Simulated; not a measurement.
# Cs2Fe4S6, PBE +U: a self-consistent calculation at fixed positions

Program: an electronic-structure code (development build), plane waves with its own PAW datasets. The cell is strained, with displaced atoms. It was generated, and needn't be a real material.

## Input

Lengths are in Å, energies in eV and positions fractional. Keys for the starting density, mixing and convergence are left out.

```yaml
crystal:
  lattice:
    - [4.784276, 5.809609, 0.007233]
    - [4.789725, -5.814087, 0.005091]
    - [-0.007097, -0.001013, -5.520908]
  atoms:
    - { symbol: Cs, position: [0.669473, 0.33376, 0.754777] }
    - { symbol: Cs, position: [0.342101, 0.672157, 0.245509] }
    - { symbol: Fe, position: [0.854318, 0.853164, 0.005301], spin: 4.0 }
    - { symbol: Fe, position: [0.137496, 0.13733, 0.502392], spin: 4.0 }
    - { symbol: Fe, position: [0.149888, 0.149989, 0.988343], spin: 4.0 }
    - { symbol: Fe, position: [0.862372, 0.868407, 0.489169], spin: 4.0 }
    - { symbol: S, position: [0.118123, 0.883916, 0.748002] }
    - { symbol: S, position: [0.885282, 0.110326, 0.232486] }
    - { symbol: S, position: [0.628278, 0.832418, 0.750465] }
    - { symbol: S, position: [0.371093, 0.166355, 0.243966] }
    - { symbol: S, position: [0.832354, 0.625754, 0.252755] }
    - { symbol: S, position: [0.160043, 0.366357, 0.750737] }
kpoints:
  mp_grid: { grid: [3, 3, 3], shift: [0.0, 0.0, 0.5] }
magnetization:
  spin_polarized: true
scf:
  occupations: { method: fermi_dirac }
hamiltonian:
  pseudopotentials: { kind: paw }
  xc: pbe
  hubbard:
    projectors: all-electron-ortho-atomic
    sites: [{ species: Fe, l: d, u_eff: 4.56 }]
basis:
  ecutwfc: 420
```

## Result

- Free energy: -34674.8607 eV per cell, -2889.5717 eV per atom (its zero depends on the PAW datasets)
- Energy extrapolated to zero smearing: -34674.8590 eV per cell
- Valence electrons: 118
- k-points at the start of the run: 14
- Spin: collinear
- Total spin moment of the cell: about 0.0 μB

Electrons near each atom are the smooth valence density's integral over a sphere (radii in Å: Cs 1.40, Fe 1.40, S 1.32). The spheres may overlap, only waves up to 11 Å⁻¹ are summed, and the values aren't ionic charges. The spin moments are the program's own, from other spheres that don't overlap.

| Atom | Electrons | Spin moment, μB |
|---|---|---|
| Cs 1 | 6.69 | 0.00 |
| Cs 2 | 6.69 | 0.00 |
| Fe 3 | 15.84 | 3.15 |
| Fe 4 | 15.78 | -3.20 |
| Fe 5 | 15.89 | 3.22 |
| Fe 6 | 15.74 | -3.32 |
| S 7 | 5.44 | -0.01 |
| S 8 | 5.50 | 0.00 |
| S 9 | 5.44 | -0.03 |
| S 10 | 5.46 | 0.04 |
| S 11 | 5.46 | -0.04 |
| S 12 | 5.55 | 0.04 |

Long-wave Fourier components of the smooth valence density, as its integral over the cell times exp(-iG·r), in electrons:

| h k l | d, Å | Re | Im |
|---|---|---|---|
| 0 1 0 | 7.393 | 36.4 | -0.39 |
| 1 0 0 | 7.387 | 35.6 | 0.10 |
| 1 -1 0 | 5.812 | 57.5 | 0.48 |
| 0 0 1 | 5.521 | 0.95 | -0.15 |
| 1 1 0 | 4.787 | -9.04 | -0.79 |
| 0 1 -1 | 4.427 | -6.02 | -0.02 |
| 1 0 -1 | 4.427 | -1.04 | -0.26 |
| 0 1 1 | 4.420 | 2.98 | -0.57 |
| 1 0 1 | 4.418 | -1.64 | 0.29 |
| 1 -1 -1 | 4.003 | -0.82 | 0.36 |
| 1 -1 1 | 4.002 | 0.73 | -0.66 |
| 0 2 0 | 3.697 | -17.6 | 0.39 |
| 2 0 0 | 3.693 | -17.8 | 0.29 |
| 1 1 -1 | 3.621 | -5.57 | 0.38 |

This state isn't known to be the ground state.
